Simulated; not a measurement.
# Rh8O16Mg3, PBE: a self-consistent calculation at fixed positions

Program: an electronic-structure code (development build), plane waves with its own PAW datasets. The cell is a crystal's, with a point defect. It was generated, and needn't be a real material.

## Input

Lengths are in Å, energies in eV and positions fractional. Keys for the starting density, mixing and convergence are left out.

```yaml
crystal:
  lattice:
    - [-4.208108, 8.396037, 4.242744]
    - [4.183544, -0.017851, 4.253881]
    - [4.229299, 4.240416, -0.063605]
  atoms:
    - { symbol: Rh, position: [0.313678, 0.947507, 0.615812] }
    - { symbol: Rh, position: [0.814795, 0.433501, 0.6263] }
    - { symbol: Rh, position: [0.064866, 0.69499, 0.614785] }
    - { symbol: Rh, position: [0.565975, 0.178441, 0.627663] }
    - { symbol: Rh, position: [0.313173, 0.939773, 0.122114] }
    - { symbol: Rh, position: [0.814035, 0.443413, 0.130655] }
    - { symbol: Rh, position: [0.311718, 0.439106, 0.616542] }
    - { symbol: Rh, position: [0.812644, 0.944767, 0.623039] }
    - { symbol: O, position: [0.189596, 0.567161, 0.38585] }
    - { symbol: O, position: [0.684642, 0.070252, 0.389089] }
    - { symbol: O, position: [0.191582, 0.063129, 0.872223] }
    - { symbol: O, position: [0.6963, 0.558919, 0.879919] }
    - { symbol: O, position: [0.191866, 0.575745, 0.855265] }
    - { symbol: O, position: [0.690255, 0.078291, 0.859452] }
    - { symbol: O, position: [0.439385, 0.83556, 0.866606] }
    - { symbol: O, position: [0.93153, 0.325583, 0.871526] }
    - { symbol: O, position: [0.42973, 0.810223, 0.378549] }
    - { symbol: O, position: [0.933817, 0.312936, 0.375724] }
    - { symbol: O, position: [0.437557, 0.303845, 0.866454] }
    - { symbol: O, position: [0.93219, 0.809037, 0.871917] }
    - { symbol: O, position: [0.191013, 0.044099, 0.384289] }
    - { symbol: O, position: [0.694462, 0.552528, 0.376585] }
    - { symbol: O, position: [0.435853, 0.307568, 0.384349] }
    - { symbol: O, position: [0.931215, 0.804155, 0.399232] }
    - { symbol: Mg, position: [0.998658, 0.001344, 0.003686] }
    - { symbol: Mg, position: [0.499468, 0.498473, 0.006845] }
    - { symbol: Mg, position: [0.627084, 0.882258, 0.250819] }
kpoints:
  mp_grid: { grid: [2, 4, 4], shift: [0.0, 0.0, 0.5] }
magnetization:
  spin_polarized: false
scf:
  occupations: { method: methfessel_paxton, width: 0.0162 }
  lower_state_search: "off"
hamiltonian:
  pseudopotentials: { kind: paw }
  xc: pbe
basis:
  ecutwfc: 420
```

## Result

- Free energy: -66062.5125 eV per cell, -2446.7597 eV per atom (its zero depends on the PAW datasets)
- Energy extrapolated to zero smearing: -66062.5120 eV per cell
- Valence electrons: 262
- k-points at the start of the run: 16
- Spin: not polarised

Electrons near each atom are the smooth valence density's integral over a sphere (radii in Å: Rh 1.40, O 0.95, Mg 1.40). The spheres may overlap, only waves up to 11 Å⁻¹ are summed, and the values aren't ionic charges.

| Atom | Electrons |
|---|---|
| Rh 1 | 16.53 |
| Rh 2 | 16.59 |
| Rh 3 | 16.52 |
| Rh 4 | 16.67 |
| Rh 5 | 16.50 |
| Rh 6 | 16.58 |
| Rh 7 | 16.50 |
| Rh 8 | 16.53 |
| O 9 | 5.56 |
| O 10 | 5.75 |
| O 11 | 5.68 |
| O 12 | 5.69 |
| O 13 | 5.53 |
| O 14 | 5.72 |
| O 15 | 5.71 |
| O 16 | 5.70 |
| O 17 | 5.70 |
| O 18 | 5.55 |
| O 19 | 5.69 |
| O 20 | 5.69 |
| O 21 | 5.57 |
| O 22 | 5.71 |
| O 23 | 5.71 |
| O 24 | 5.70 |
| Mg 25 | 10.11 |
| Mg 26 | 10.12 |
| Mg 27 | 10.11 |

Long-wave Fourier components of the smooth valence density, as its integral over the cell times exp(-iG·r), in electrons:

| h k l | d, Å | Re | Im |
|---|---|---|---|
| 1 0 0 | 9.755 | -6.38 | 7.25 |
| 0 1 0 | 5.150 | 8.27 | 4.52 |
| 1 0 1 | 5.138 | 4.39 | 7.16 |
| 0 1 1 | 5.074 | 6.36 | -3.63 |
| 0 0 1 | 4.957 | -27.5 | 31.8 |
| 1 -1 0 | 4.886 | -26.9 | -33.9 |
| 2 0 0 | 4.878 | -25.6 | 33.7 |
| 1 1 1 | 4.859 | -25.3 | -33.8 |
| 1 1 0 | 4.282 | 7.35 | 0.55 |
| 2 0 1 | 4.223 | 10.2 | -0.11 |
| 1 -1 -1 | 4.212 | 10.4 | 0.22 |
| 1 0 -1 | 3.936 | -5.37 | -4.09 |
| 2 1 1 | 3.867 | -7.71 | -4.88 |
| 2 -1 0 | 3.861 | -4.96 | -6.98 |

This state isn't known to be the ground state.
